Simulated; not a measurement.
# Mg2Na2Sb2, r2SCAN: a self-consistent calculation at fixed positions

Program: an electronic-structure code (development build), plane waves with its own PAW datasets. The cell is disordered. It was generated, and needn't be a real material.

## Input

Lengths are in Å, energies in eV and positions fractional. Keys for the starting density, mixing and convergence are left out.

```yaml
crystal:
  lattice:
    - [5.295524, -0.058662, 0.793483]
    - [1.157344, 5.73948, -1.014922]
    - [-0.444808, 0.170977, 5.648763]
  atoms:
    - { symbol: Mg, position: [0.234839, 0.308358, 0.743963] }
    - { symbol: Mg, position: [0.686861, 0.732234, 0.684979] }
    - { symbol: Na, position: [0.569564, 0.145655, 0.145776] }
    - { symbol: Na, position: [0.222149, 0.66539, 0.393594] }
    - { symbol: Sb, position: [0.150297, 0.882272, 0.930239] }
    - { symbol: Sb, position: [0.751255, 0.617537, 0.152324] }
kpoints:
  mp_grid: { grid: [4, 3, 3], shift: [0.0, 0.5, 0.0] }
magnetization:
  spin_polarized: false
scf:
  occupations: { method: fermi_dirac, width: 0.0885 }
  lower_state_search: "off"
hamiltonian:
  pseudopotentials: { kind: paw }
  xc: r2scan
basis:
  ecutwfc: 500
```

## Result

- Free energy: -19828.7961 eV per cell, -3304.7994 eV per atom (its zero depends on the PAW datasets)
- Energy extrapolated to zero smearing: -19828.7766 eV per cell
- Valence electrons: 68
- k-points at the start of the run: 19
- Spin: not polarised

Electrons near each atom are the smooth valence density's integral over a sphere (radii in Å: Mg 1.40, Na 1.40, Sb 1.40). The spheres may overlap, only waves up to 11 Å⁻¹ are summed, and the values aren't ionic charges.

| Atom | Electrons |
|---|---|
| Mg 1 | 8.70 |
| Mg 2 | 8.78 |
| Na 3 | 8.28 |
| Na 4 | 8.38 |
| Sb 5 | 13.11 |
| Sb 6 | 13.15 |

Long-wave Fourier components of the smooth valence density, as the integral over the cell of the density times exp(-iG·r), in electrons:

| h k l | d, Å | Re | Im |
|---|---|---|---|
| 0 1 0 | 5.784 | -3.28 | 18.4 |
| 0 0 1 | 5.573 | 13.6 | 0.39 |
| 1 0 0 | 5.264 | -0.88 | -2.66 |
| 0 1 -1 | 4.404 | 6.56 | -5.85 |
| 1 1 0 | 4.271 | -7.28 | -0.30 |
| 1 0 1 | 4.026 | 13.9 | 8.35 |
| 0 1 1 | 3.711 | 10.7 | 4.18 |
| 1 0 -1 | 3.655 | -9.48 | -1.60 |
| 1 -1 0 | 3.600 | 6.72 | -13.0 |
| 1 1 -1 | 3.470 | -1.72 | 1.36 |
| 1 1 1 | 3.316 | 6.92 | -9.59 |
| 1 -1 1 | 3.293 | -6.91 | -1.25 |
| 0 2 0 | 2.892 | -15.2 | -9.03 |
| 1 -1 -1 | 2.812 | 8.07 | -31.0 |

This state isn't known to be the ground state.
